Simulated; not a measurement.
# Ca15S16, r2SCAN: a self-consistent calculation at fixed positions

Program: an electronic-structure code (development build), plane waves with its own PAW datasets. The cell is a crystal's, with a point defect. It was generated, and needn't be a real material.

## Input

Lengths are in Å, energies in eV and positions fractional. Keys for the starting density, mixing and convergence are left out.

```yaml
crystal:
  lattice:
    - [-5.67090272, 5.67090272, 5.67090272]
    - [5.67090272, -5.67090272, 5.67090272]
    - [5.67090272, 5.67090272, -5.67090272]
  atoms:
    - { symbol: Ca, position: [0.0, 0.25, 0.75] }
    - { symbol: Ca, position: [0.0, 0.5, 0.5] }
    - { symbol: Ca, position: [0.0, 0.75, 0.25] }
    - { symbol: Ca, position: [0.25, 0.0, 0.75] }
    - { symbol: Ca, position: [0.25, 0.25, 0.5] }
    - { symbol: Ca, position: [0.25, 0.5, 0.25] }
    - { symbol: Ca, position: [0.25, 0.75, 0.0] }
    - { symbol: Ca, position: [0.5, 0.0, 0.5] }
    - { symbol: Ca, position: [0.5, 0.25, 0.25] }
    - { symbol: Ca, position: [0.5, 0.5, 0.0] }
    - { symbol: Ca, position: [0.5, 0.75, 0.75] }
    - { symbol: Ca, position: [0.75, 0.0, 0.25] }
    - { symbol: Ca, position: [0.75, 0.25, 0.0] }
    - { symbol: Ca, position: [0.75, 0.5, 0.75] }
    - { symbol: Ca, position: [0.75, 0.75, 0.5] }
    - { symbol: S, position: [0.5, 0.5, 0.5] }
    - { symbol: S, position: [0.5, 0.75, 0.25] }
    - { symbol: S, position: [0.5, 0.0, 0.0] }
    - { symbol: S, position: [0.5, 0.25, 0.75] }
    - { symbol: S, position: [0.75, 0.5, 0.25] }
    - { symbol: S, position: [0.746062052, 0.746062052, 0.0], spin: 0.1667 }
    - { symbol: S, position: [0.746062052, 0.0, 0.746062052], spin: 0.1667 }
    - { symbol: S, position: [0.75, 0.25, 0.5] }
    - { symbol: S, position: [0.0, 0.5, 0.0] }
    - { symbol: S, position: [0.0, 0.746062052, 0.746062052], spin: 0.1667 }
    - { symbol: S, position: [0.0, 0.0, 0.5] }
    - { symbol: S, position: [0.0, 0.253937948, 0.253937948], spin: 0.1667 }
    - { symbol: S, position: [0.25, 0.5, 0.75] }
    - { symbol: S, position: [0.25, 0.75, 0.5] }
    - { symbol: S, position: [0.253937948, 0.0, 0.253937948], spin: 0.1667 }
    - { symbol: S, position: [0.253937948, 0.253937948, 0.0], spin: 0.1667 }
kpoints:
  mp_grid: { grid: [3, 3, 3], shift: [0.0, 0.0, 0.0] }
magnetization:
  spin_polarized: true
scf:
  occupations: { method: fermi_dirac }
hamiltonian:
  pseudopotentials: { kind: paw }
  xc: r2scan
basis:
  ecutwfc: 500
total_charge: -1
```

## Result

- Free energy: -41883.4712 eV per cell, -1351.0797 eV per atom (its zero depends on the PAW datasets)
- Energy extrapolated to zero smearing: -41883.3471 eV per cell
- Valence electrons: 247
- k-points at the start of the run: 4
- Spin: collinear, with every site's spin moment under 0.01 μB

Electrons near each atom are the smooth valence density's integral over a sphere (radii in Å: Ca 1.40, S 1.32). The spheres may overlap, only waves up to 11 Å⁻¹ are summed, and the values aren't ionic charges.

| Atom | Electrons |
|---|---|
| Ca 1 | 8.45 |
| Ca 2 | 8.49 |
| Ca 3 | 8.45 |
| Ca 4 | 8.45 |
| Ca 5 | 8.45 |
| Ca 6 | 8.45 |
| Ca 7 | 8.45 |
| Ca 8 | 8.49 |
| Ca 9 | 8.45 |
| Ca 10 | 8.49 |
| Ca 11 | 8.45 |
| Ca 12 | 8.45 |
| Ca 13 | 8.45 |
| Ca 14 | 8.45 |
| Ca 15 | 8.45 |
| S 16 | 5.45 |
| S 17 | 5.44 |
| S 18 | 5.45 |
| S 19 | 5.44 |
| S 20 | 5.44 |
| S 21 | 5.37 |
| S 22 | 5.37 |
| S 23 | 5.44 |
| S 24 | 5.45 |
| S 25 | 5.37 |
| S 26 | 5.45 |
| S 27 | 5.37 |
| S 28 | 5.44 |
| S 29 | 5.44 |
| S 30 | 5.37 |
| S 31 | 5.37 |

Long-wave Fourier components of the smooth valence density, as its integral over the cell times exp(-iG·r), in electrons:

| h k l | d, Å | Re | Im |
|---|---|---|---|
| 0 0 1 | 8.020 | -9.33 | 0.00 |
| 0 1 0 | 8.020 | -9.33 | 0.00 |
| 0 1 -1 | 8.020 | -9.33 | 0.00 |
| 1 0 0 | 8.020 | -9.33 | 0.00 |
| 1 0 -1 | 8.020 | -9.33 | 0.00 |
| 1 -1 0 | 8.020 | -9.33 | 0.00 |
| 1 1 -1 | 5.671 | -7.84 | 0.00 |
| 1 -1 1 | 5.671 | -7.84 | 0.00 |
| 1 -1 -1 | 5.671 | -7.84 | 0.00 |
| 0 1 1 | 4.630 | -7.83 | 0.00 |
| 0 1 -2 | 4.630 | -7.83 | 0.00 |
| 0 2 -1 | 4.630 | -7.83 | 0.00 |
| 1 0 1 | 4.630 | -7.83 | 0.00 |
| 1 0 -2 | 4.630 | -7.83 | 0.00 |

This state isn't known to be the ground state.
